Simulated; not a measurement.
# Tl4Pb2Hf2S8, PBE: a self-consistent calculation at fixed positions

Program: an electronic-structure code (development build), plane waves with its own PAW datasets. The cell is strained, with displaced atoms. It was generated, and needn't be a real material.

## Input

Lengths are in Å, energies in eV and positions fractional. Keys for the starting density, mixing and convergence are left out.

```yaml
crystal:
  lattice:
    - [-0.040892, 8.321802, 0.076653]
    - [7.550406, -4.199353, 0.108893]
    - [2.034793, -0.070038, -6.354492]
  atoms:
    - { symbol: Tl, position: [0.625725, 0.498084, 0.78757] }
    - { symbol: Tl, position: [0.132895, 0.514957, 0.735296] }
    - { symbol: Tl, position: [0.37323, 0.491503, 0.255584] }
    - { symbol: Tl, position: [0.872005, 0.512965, 0.274066] }
    - { symbol: Pb, position: [0.63851, 0.025885, 0.725323] }
    - { symbol: Pb, position: [0.390528, 0.002729, 0.230206] }
    - { symbol: Hf, position: [0.136529, 0.016353, 0.746028] }
    - { symbol: Hf, position: [0.854124, 0.979546, 0.26395] }
    - { symbol: S, position: [0.199598, 0.209098, 0.010804] }
    - { symbol: S, position: [0.013716, 0.810862, 0.49323] }
    - { symbol: S, position: [0.805459, 0.811073, 0.015092] }
    - { symbol: S, position: [0.988886, 0.186798, 0.522531] }
    - { symbol: S, position: [0.430424, 0.21447, 0.521511] }
    - { symbol: S, position: [0.199686, 0.771467, 0.94987] }
    - { symbol: S, position: [0.572991, 0.772346, 0.472913] }
    - { symbol: S, position: [0.761079, 0.195168, 0.062731] }
kpoints:
  mp_grid: { grid: [3, 3, 3], shift: [0.0, 0.5, 0.0] }
magnetization:
  spin_polarized: false
scf:
  occupations: { method: fermi_dirac }
  lower_state_search: "off"
hamiltonian:
  pseudopotentials: { kind: paw }
  xc: pbe
basis:
  ecutwfc: 420
```

## Result

- Free energy: -108261.8656 eV per cell, -6766.3666 eV per atom (its zero depends on the PAW datasets)
- Energy extrapolated to zero smearing: -108261.8648 eV per cell
- Valence electrons: 180
- k-points at the start of the run: 14
- Spin: not polarised

Electrons near each atom are the smooth valence density's integral over a sphere (radii in Å: Tl 1.40, Pb 1.40, Hf 1.40, S 1.32). The spheres may overlap, only waves up to 11 Å⁻¹ are summed, and the values aren't ionic charges.

| Atom | Electrons |
|---|---|
| Tl 1 | 11.17 |
| Tl 2 | 11.19 |
| Tl 3 | 11.21 |
| Tl 4 | 11.19 |
| Pb 5 | 11.86 |
| Pb 6 | 11.87 |
| Hf 7 | 23.96 |
| Hf 8 | 24.13 |
| S 9 | 5.32 |
| S 10 | 5.37 |
| S 11 | 5.42 |
| S 12 | 5.41 |
| S 13 | 5.38 |
| S 14 | 5.35 |
| S 15 | 5.44 |
| S 16 | 5.38 |

Long-wave Fourier components of the smooth valence density, as its integral over the cell times exp(-iG·r), in electrons:

| h k l | d, Å | Re | Im |
|---|---|---|---|
| 1 -1 0 | 7.221 | 23.2 | -0.90 |
| 0 1 0 | 7.216 | 37.8 | -0.12 |
| 1 0 0 | 7.196 | 18.8 | 2.36 |
| 0 0 1 | 6.392 | -3.94 | -1.11 |
| 0 1 1 | 5.655 | 2.79 | -0.47 |
| 1 -1 -1 | 5.217 | -20.5 | -2.36 |
| 1 0 1 | 5.111 | 22.4 | 1.40 |
| 1 0 -1 | 4.504 | -23.6 | -4.53 |
| 1 -1 1 | 4.447 | 15.4 | -4.95 |
| 0 1 -1 | 4.223 | -7.35 | 0.13 |
| 1 -2 0 | 4.172 | 15.4 | 1.66 |
| 2 -1 0 | 4.160 | -6.28 | -0.54 |
| 1 1 0 | 4.157 | 10.0 | 7.12 |
| 1 -2 -1 | 3.997 | -19.3 | -1.69 |

This state isn't known to be the ground state.
